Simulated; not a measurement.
# Cs2Ni2Cl6, r2SCAN with spin-orbit coupling: a self-consistent calculation at fixed positions

Program: an electronic-structure code (development build), plane waves with its own PAW datasets. The cell matches entry 1562945 of the Crystallography Open Database, at 0.991 times its volume per atom.

## Input

Lengths are in Å, energies in eV and positions fractional. Keys for the starting density, mixing and convergence are left out.

```yaml
crystal:
  lattice:
    - [3.548559, 6.146282, 0.0]
    - [-3.548559, 6.146282, 0.0]
    - [0.0, 0.0, 5.890752]
  atoms:
    - { symbol: Cs, position: [0.3333, 0.3334, 0.75] }
    - { symbol: Cs, position: [0.6666, 0.6667, 0.25] }
    - { symbol: Ni, position: [0.0, 0.0, 0.0] }
    - { symbol: Ni, position: [0.0, 0.0, 0.5] }
    - { symbol: Cl, position: [0.15432, 0.15432, 0.25] }
    - { symbol: Cl, position: [0.84568, 0.30864, 0.75] }
    - { symbol: Cl, position: [0.69136, 0.15432, 0.25] }
    - { symbol: Cl, position: [0.84568, 0.84568, 0.75] }
    - { symbol: Cl, position: [0.15432, 0.69136, 0.25] }
    - { symbol: Cl, position: [0.30864, 0.84568, 0.75] }
kpoints:
  mp_grid: { grid: [3, 3, 3], shift: [0.0, 0.0, 0.5] }
magnetization:
  noncollinear: true
  spin_orbit: true
scf:
  occupations: { method: fermi_dirac }
hamiltonian:
  pseudopotentials: { kind: paw_fr }
  xc: r2scan
basis:
  ecutwfc: 500
```

## Result

- Free energy: -29546.2367 eV per cell, -2954.6237 eV per atom (its zero depends on the PAW datasets)
- Energy extrapolated to zero smearing: -29546.0404 eV per cell
- Valence electrons: 96
- k-points at the start of the run: 8
- Spin: spinor wavefunctions, with every site's spin moment under 0.01 μB

Electrons near each atom are the smooth valence density's integral over a sphere (radii in Å: Cs 1.40, Ni 1.38, Cl 1.28). The spheres may overlap, only waves up to 11 Å⁻¹ are summed, and the values aren't ionic charges.

| Atom | Electrons |
|---|---|
| Cs 1 | 6.69 |
| Cs 2 | 6.69 |
| Ni 3 | 17.41 |
| Ni 4 | 17.41 |
| Cl 5 | 6.25 |
| Cl 6 | 6.25 |
| Cl 7 | 6.25 |
| Cl 8 | 6.25 |
| Cl 9 | 6.25 |
| Cl 10 | 6.25 |

Long-wave Fourier components of the smooth valence density, as its integral over the cell times exp(-iG·r), in electrons:

| h k l | d, Å | Re | Im |
|---|---|---|---|
| 0 1 0 | 6.146 | 35.7 | 0.00 |
| 1 0 0 | 6.146 | 35.7 | 0.00 |
| 1 1 0 | 6.146 | 35.7 | 0.00 |
| 0 1 1 | 4.253 | 1.49 | 0.00 |
| 0 1 -1 | 4.253 | -1.49 | 0.00 |
| 1 0 1 | 4.253 | 1.49 | 0.00 |
| 1 0 -1 | 4.253 | -1.49 | 0.00 |
| 1 1 1 | 4.253 | -1.49 | 0.00 |
| 1 1 -1 | 4.253 | 1.49 | 0.00 |
| 1 -1 0 | 3.549 | 28.6 | 0.01 |
| 1 2 0 | 3.549 | 28.6 | 0.00 |
| 2 1 0 | 3.549 | 28.6 | 0.00 |
| 0 2 0 | 3.073 | 13.6 | 0.00 |
| 2 0 0 | 3.073 | 13.6 | 0.00 |

A later search on this cell and these settings reached a state 257 meV per atom lower, so the state above isn't the ground state.
